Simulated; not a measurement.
# Lu2Si2AlK2Ni2S2, r2SCAN: a self-consistent calculation at fixed positions

Program: an electronic-structure code (development build), plane waves with its own PAW datasets. The cell is a stack of two films. It was generated, and needn't be a real material.

## Input

Lengths are in Å, energies in eV and positions fractional. Keys for the starting density, mixing and convergence are left out.

```yaml
crystal:
  lattice:
    - [5.254125, -0.006068, -0.044167]
    - [-1.060421, -5.167655, 0.115037]
    - [-0.087283, -0.214098, 10.302371]
  atoms:
    - { symbol: Lu, position: [0.678199, 0.100274, 0.05534] }
    - { symbol: Lu, position: [0.291586, 0.56241, 0.053452] }
    - { symbol: Si, position: [0.806317, 0.634152, 0.164919] }
    - { symbol: Si, position: [0.520388, 0.372815, 0.310937] }
    - { symbol: Al, position: [0.13406, 0.982269, 0.238158] }
    - { symbol: K, position: [0.077658, 0.397131, 0.602282] }
    - { symbol: K, position: [0.830171, 0.643898, 0.867438] }
    - { symbol: Ni, position: [0.448766, 0.016901, 0.746885], spin: 2.0 }
    - { symbol: Ni, position: [0.482315, 0.00372, 0.473532], spin: 2.0 }
    - { symbol: S, position: [0.695631, 0.802858, 0.604774] }
    - { symbol: S, position: [0.25469, 0.222817, 0.864564] }
kpoints:
  mp_grid: { grid: [4, 4, 2], shift: [0.0, 0.5, 0.5] }
magnetization:
  spin_polarized: true
scf:
  occupations: { method: fermi_dirac, width: 0.0411 }
hamiltonian:
  pseudopotentials: { kind: paw }
  xc: r2scan
basis:
  ecutwfc: 500
```

## Result

- Free energy: -47894.1570 eV per cell, -4354.0143 eV per atom (its zero depends on the PAW datasets)
- Energy extrapolated to zero smearing: -47894.1420 eV per cell
- Valence electrons: 127
- k-points at the start of the run: 16
- Spin: collinear
- Total spin moment of the cell: about 2.3 μB

Electrons near each atom are the smooth valence density's integral over a sphere (radii in Å: Lu 1.40, Si 1.40, Al 1.40, K 1.40, Ni 1.38, S 1.32). The spheres may overlap, only waves up to 11 Å⁻¹ are summed, and the values aren't ionic charges. The spin moments are the program's own, from other spheres that don't overlap.

| Atom | Electrons | Spin moment, μB |
|---|---|---|
| Lu 1 | 22.82 | 0.18 |
| Lu 2 | 22.88 | 0.14 |
| Si 3 | 3.49 | 0.01 |
| Si 4 | 3.12 | 0.07 |
| Al 5 | 1.91 | 0.03 |
| K 6 | 7.84 | 0.00 |
| K 7 | 7.95 | 0.01 |
| Ni 8 | 17.58 | 0.17 |
| Ni 9 | 17.40 | 0.85 |
| S 10 | 5.38 | 0.06 |
| S 11 | 5.47 | 0.02 |

Long-wave Fourier components of the smooth valence density, as its integral over the cell times exp(-iG·r), in electrons:

| h k l | d, Å | Re | Im |
|---|---|---|---|
| 0 0 1 | 10.295 | 26.3 | 8.37 |
| 0 1 0 | 5.166 | 20.2 | -5.08 |
| 1 0 0 | 5.148 | -39.1 | -4.17 |
| 0 0 2 | 5.147 | 29.2 | -23.1 |
| 0 1 1 | 4.695 | -18.1 | 9.12 |
| 1 0 -1 | 4.620 | -1.82 | 3.92 |
| 1 0 1 | 4.589 | 5.89 | -0.44 |
| 0 1 -1 | 4.542 | -16.8 | -11.5 |
| 1 -1 0 | 4.075 | -39.5 | 17.9 |
| 1 -1 -1 | 3.841 | -11.4 | 20.0 |
| 1 -1 1 | 3.740 | 12.1 | 15.7 |
| 0 1 2 | 3.724 | -4.92 | 4.21 |
| 1 0 -2 | 3.655 | -8.80 | 0.60 |
| 1 0 2 | 3.625 | -8.77 | 2.84 |

This state isn't known to be the ground state.
